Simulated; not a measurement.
# Zr4Cu2, r2SCAN: a self-consistent calculation at fixed positions

Program: an electronic-structure code (development build), plane waves with its own PAW datasets. The cell is a slab in vacuum. It was generated, and needn't be a real material.

## Input

Lengths are in Å, energies in eV and positions fractional. Keys for the starting density, mixing and convergence are left out.

```yaml
crystal:
  lattice:
    - [5.127198, 0.0, 0.0]
    - [2.357748, -4.298556, 0.0]
    - [0.0, 0.0, 19.89054489]
  atoms:
    - { symbol: Zr, position: [0.05936, 0.486271, 0.42733872] }
    - { symbol: Zr, position: [0.929983, 0.870181, 0.57105682] }
    - { symbol: Zr, position: [0.615494, 0.523449, 0.50458798] }
    - { symbol: Zr, position: [0.214722, 0.243807, 0.57266128] }
    - { symbol: Cu, position: [0.049141, 0.027104, 0.45881475] }
    - { symbol: Cu, position: [0.603799, 0.014796, 0.45519731] }
kpoints:
  mp_grid: { grid: [4, 4, 1], shift: [0.0, 0.0, 0.0] }
magnetization:
  spin_polarized: false
scf:
  occupations: { method: fermi_dirac, width: 0.0108 }
  lower_state_search: "off"
hamiltonian:
  pseudopotentials: { kind: paw }
  xc: r2scan
efield:
  axis: 3
  dipole_correction: true
  amplitude: -0.035
basis:
  ecutwfc: 500
```

## Result

- Free energy: -30036.8251 eV per cell, -5006.1375 eV per atom (its zero depends on the PAW datasets)
- Energy extrapolated to zero smearing: -30036.8237 eV per cell
- Valence electrons: 86
- k-points at the start of the run: 10
- Spin: not polarised

Electrons near each atom are the smooth valence density's integral over a sphere (radii in Å: Zr 1.40, Cu 1.40). The spheres may overlap, only waves up to 11 Å⁻¹ are summed, and the values aren't ionic charges.

| Atom | Electrons |
|---|---|
| Zr 1 | 10.25 |
| Zr 2 | 10.24 |
| Zr 3 | 10.24 |
| Zr 4 | 10.20 |
| Cu 5 | 19.08 |
| Cu 6 | 18.89 |

Long-wave Fourier components of the smooth valence density, as its integral over the cell times exp(-iG·r), in electrons:

| h k l | d, Å | Re | Im |
|---|---|---|---|
| 0 0 1 | 19.890 | -79.9 | -4.64 |
| 0 0 2 | 9.945 | 63.5 | 9.72 |
| 0 0 3 | 6.630 | -41.5 | -15.1 |
| 0 0 4 | 4.973 | 19.0 | 20.2 |
| 1 0 0 | 4.495 | 13.5 | 3.13 |
| 1 0 1 | 4.385 | -9.64 | -3.50 |
| 1 0 -1 | 4.385 | -13.8 | -3.74 |
| 1 1 0 | 4.310 | -5.24 | 5.12 |
| 0 1 0 | 4.299 | 22.3 | -5.99 |
| 1 1 1 | 4.212 | 3.94 | -3.41 |
| 1 1 -1 | 4.212 | 3.92 | -4.96 |
| 0 1 1 | 4.202 | -21.8 | 2.35 |
| 0 1 -1 | 4.202 | -20.8 | 8.66 |
| 1 0 2 | 4.096 | 3.19 | 4.82 |

This state isn't known to be the ground state.
